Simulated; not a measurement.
# Si3BHo2, PBE +U: a self-consistent calculation at fixed positions

Program: an electronic-structure code (development build), plane waves with its own PAW datasets. The cell is a crystal's, with a point defect. It was generated, and needn't be a real material.

## Input

Lengths are in Å, energies in eV and positions fractional. Keys for the starting density, mixing and convergence are left out.

```yaml
crystal:
  lattice:
    - [5.690025, 3.196667, 0.078845]
    - [-1.920797, 3.238447, 0.05774]
    - [0.011357, 0.078313, 3.946948]
  atoms:
    - { symbol: Si, position: [0.173173, 0.554688, 0.490431] }
    - { symbol: Si, position: [0.685683, 0.011955, 0.509485] }
    - { symbol: B, position: [0.333697, 0.996887, 0.509525] }
    - { symbol: Si, position: [0.820514, 0.513496, 0.491454] }
    - { symbol: Ho, position: [0.011363, 0.016681, 0.001649], spin: 4.0 }
    - { symbol: Ho, position: [0.48574, 0.478365, 0.015524], spin: -4.0 }
kpoints:
  mp_grid: { grid: [3, 5, 5], shift: [0.5, 0.0, 0.0] }
magnetization:
  spin_polarized: true
scf:
  occupations: { method: fermi_dirac }
hamiltonian:
  pseudopotentials: { kind: paw }
  xc: pbe
  hubbard:
    projectors: all-electron-ortho-atomic
    sites: [{ species: Ho, l: f, u: 6.84, j: 0.51 }]
basis:
  ecutwfc: 420
```

## Result

- Free energy: -24703.8443 eV per cell, -4117.3074 eV per atom (its zero depends on the PAW datasets)
- Energy extrapolated to zero smearing: -24703.8124 eV per cell
- Valence electrons: 57
- k-points at the start of the run: 38
- Spin: collinear
- Total spin moment of the cell: about 0.0 μB

Electrons near each atom are the smooth valence density's integral over a sphere (radii in Å: Si 1.40, B 1.15, Ho 1.40). The spheres may overlap, only waves up to 11 Å⁻¹ are summed, and the values aren't ionic charges. The spin moments are the program's own, from other spheres that don't overlap.

| Atom | Electrons | Spin moment, μB |
|---|---|---|
| Si 1 | 3.84 | 0.00 |
| Si 2 | 4.05 | 0.00 |
| B 3 | 2.75 | 0.01 |
| Si 4 | 4.17 | 0.00 |
| Ho 5 | 18.97 | 4.03 |
| Ho 6 | 18.91 | -4.03 |

Long-wave Fourier components of the smooth valence density, as its integral over the cell times exp(-iG·r), in electrons:

| h k l | d, Å | Re | Im |
|---|---|---|---|
| 1 0 0 | 6.523 | 0.30 | -2.34 |
| 0 0 1 | 3.945 | 23.7 | -1.70 |
| 0 1 0 | 3.763 | 0.25 | -3.02 |
| 1 0 1 | 3.413 | 0.03 | -1.27 |
| 1 0 -1 | 3.339 | 0.32 | -3.41 |
| 1 -1 0 | 3.294 | 25.5 | -0.70 |
| 2 0 0 | 3.262 | 24.5 | 0.84 |
| 1 1 0 | 3.226 | 25.5 | 0.76 |
| 0 1 1 | 2.767 | -0.46 | -2.04 |
| 0 1 -1 | 2.681 | -0.18 | -4.52 |
| 1 -1 -1 | 2.547 | 25.0 | 1.66 |
| 1 1 1 | 2.547 | 24.3 | -0.43 |
| 2 0 1 | 2.545 | 25.0 | -1.29 |
| 1 -1 1 | 2.510 | 24.5 | -0.88 |

This state isn't known to be the ground state. An open f shell has many self-consistent states, and a run often ends in a higher one.
